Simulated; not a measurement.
# K2F2Zn2Sb2, a composed functional: a self-consistent calculation at fixed positions

Program: an electronic-structure code (development build), plane waves with its own PAW datasets. The cell is a known structure type with other elements put in, at an estimated volume. It was generated, and needn't be a real material.

## Input

Lengths are in Å, energies in eV and positions fractional. Keys for the starting density, mixing and convergence are left out.

```yaml
crystal:
  lattice:
    - [4.456062, 0.0, 0.0]
    - [0.0, 4.456062, 0.0]
    - [0.0, 0.0, 9.817935]
  atoms:
    - { symbol: K, position: [0.75, 0.75, 0.35079] }
    - { symbol: K, position: [0.25, 0.25, 0.64921] }
    - { symbol: F, position: [0.25, 0.75, 0.5] }
    - { symbol: F, position: [0.75, 0.25, 0.5] }
    - { symbol: Zn, position: [0.25, 0.75, 0.0] }
    - { symbol: Zn, position: [0.75, 0.25, 0.0] }
    - { symbol: Sb, position: [0.25, 0.25, 0.16604] }
    - { symbol: Sb, position: [0.75, 0.75, 0.83396] }
kpoints:
  mp_grid: { grid: [4, 4, 2], shift: [0.0, 0.0, 0.0] }
magnetization:
  spin_polarized: false
scf:
  occupations: { method: fermi_dirac }
  lower_state_search: "off"
hamiltonian:
  pseudopotentials: { kind: paw }
  xc: { exchange: r2scan, correlation: pbe }
basis:
  ecutwfc: 500
```

## Result

- Free energy: -24355.0709 eV per cell, -3044.3839 eV per atom (its zero depends on the PAW datasets)
- Energy extrapolated to zero smearing: -24355.0100 eV per cell
- Valence electrons: 86
- k-points at the start of the run: 12
- Spin: not polarised

Electrons near each atom are the smooth valence density's integral over a sphere (radii in Å: K 1.40, F 0.96, Zn 1.40, Sb 1.40). The spheres may overlap, only waves up to 11 Å⁻¹ are summed, and the values aren't ionic charges.

| Atom | Electrons |
|---|---|
| K 1 | 7.85 |
| K 2 | 7.85 |
| F 3 | 6.68 |
| F 4 | 6.68 |
| Zn 5 | 11.16 |
| Zn 6 | 11.16 |
| Sb 7 | 13.02 |
| Sb 8 | 13.02 |

Long-wave Fourier components of the smooth valence density, as its integral over the cell times exp(-iG·r), in electrons:

| h k l | d, Å | Re | Im |
|---|---|---|---|
| 0 0 1 | 9.818 | 13.2 | 0.00 |
| 0 0 2 | 4.909 | 18.0 | 0.00 |
| 0 1 1 | 4.058 | -8.64 | 0.00 |
| 0 1 -1 | 4.058 | 8.64 | 0.00 |
| 1 0 1 | 4.058 | -8.64 | 0.00 |
| 1 0 -1 | 4.058 | 8.64 | 0.00 |
| 0 1 2 | 3.299 | -27.1 | 0.00 |
| 0 1 -2 | 3.299 | 27.1 | 0.00 |
| 1 0 2 | 3.299 | -27.1 | 0.00 |
| 1 0 -2 | 3.299 | 27.1 | 0.00 |
| 0 0 3 | 3.273 | -2.84 | 0.00 |
| 1 1 0 | 3.151 | -0.20 | 0.00 |
| 1 -1 0 | 3.151 | 0.20 | 0.00 |
| 1 1 1 | 3.000 | 2.67 | 0.00 |

This state isn't known to be the ground state.
